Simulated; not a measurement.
# Mn2P2, PBE: a self-consistent calculation at fixed positions

Program: an electronic-structure code (development build), plane waves with its own PAW datasets. The cell is a known structure type with other elements put in, at an estimated volume. It was generated, and needn't be a real material.

## Input

Lengths are in Å, energies in eV and positions fractional. Keys for the starting density, mixing and convergence are left out.

```yaml
crystal:
  lattice:
    - [5.15155752, 2.57577876, 2.57577876]
    - [2.57577876, 5.15155752, 2.57577876]
    - [2.57577876, 2.57577876, 5.15155752]
  atoms:
    - { symbol: Mn, position: [0.0, 0.0, 0.0], spin: 4.0 }
    - { symbol: Mn, position: [0.5, 0.5, 0.5], spin: 4.0 }
    - { symbol: P, position: [0.25, 0.25, 0.25] }
    - { symbol: P, position: [0.75, 0.75, 0.75] }
kpoints:
  mp_grid: { grid: [6, 6, 6], shift: [0.5, 0.5, 0.5] }
magnetization:
  spin_polarized: true
scf:
  occupations: { method: fermi_dirac }
hamiltonian:
  pseudopotentials: { kind: paw }
  xc: pbe
basis:
  ecutwfc: 420
```

## Result

- Free energy: -9309.5840 eV per cell, -2327.3960 eV per atom (its zero depends on the PAW datasets)
- Energy extrapolated to zero smearing: -9309.5491 eV per cell
- Valence electrons: 40
- k-points at the start of the run: 28
- Spin: collinear
- Total spin moment of the cell: about 7.5 μB

Electrons near each atom are the smooth valence density's integral over a sphere (radii in Å: Mn 1.40, P 1.39). The spheres may overlap, only waves up to 11 Å⁻¹ are summed, and the values aren't ionic charges. The spin moments are the program's own, from other spheres that don't overlap.

| Atom | Electrons | Spin moment, μB |
|---|---|---|
| Mn 1 | 14.15 | 3.63 |
| Mn 2 | 14.15 | 3.63 |
| P 3 | 4.51 | -0.11 |
| P 4 | 4.51 | -0.11 |

Long-wave Fourier components of the smooth valence density, as the integral over the cell of the density times exp(-iG·r), in electrons:

| h k l | d, Å | Re | Im |
|---|---|---|---|
| 0 1 1 | 2.974 | 17.1 | 0.00 |
| 1 0 1 | 2.974 | 17.1 | 0.00 |
| 1 1 0 | 2.974 | 17.1 | 0.00 |
| 2 2 2 | 2.974 | 17.1 | 0.00 |
| 1 2 1 | 2.576 | 20.9 | 0.00 |
| 2 1 1 | 2.576 | 20.9 | 0.00 |
| 1 1 2 | 2.576 | 20.9 | 0.00 |
| 1 -1 0 | 1.821 | 13.8 | 0.00 |
| 0 1 -1 | 1.821 | 13.8 | 0.00 |
| 1 0 -1 | 1.821 | 13.8 | 0.00 |
| 2 3 3 | 1.821 | 13.8 | 0.00 |
| 3 2 3 | 1.821 | 13.8 | 0.00 |
| 3 3 2 | 1.821 | 13.8 | 0.00 |
| 3 4 3 | 1.553 | 11.4 | 0.00 |

This state isn't known to be the ground state.
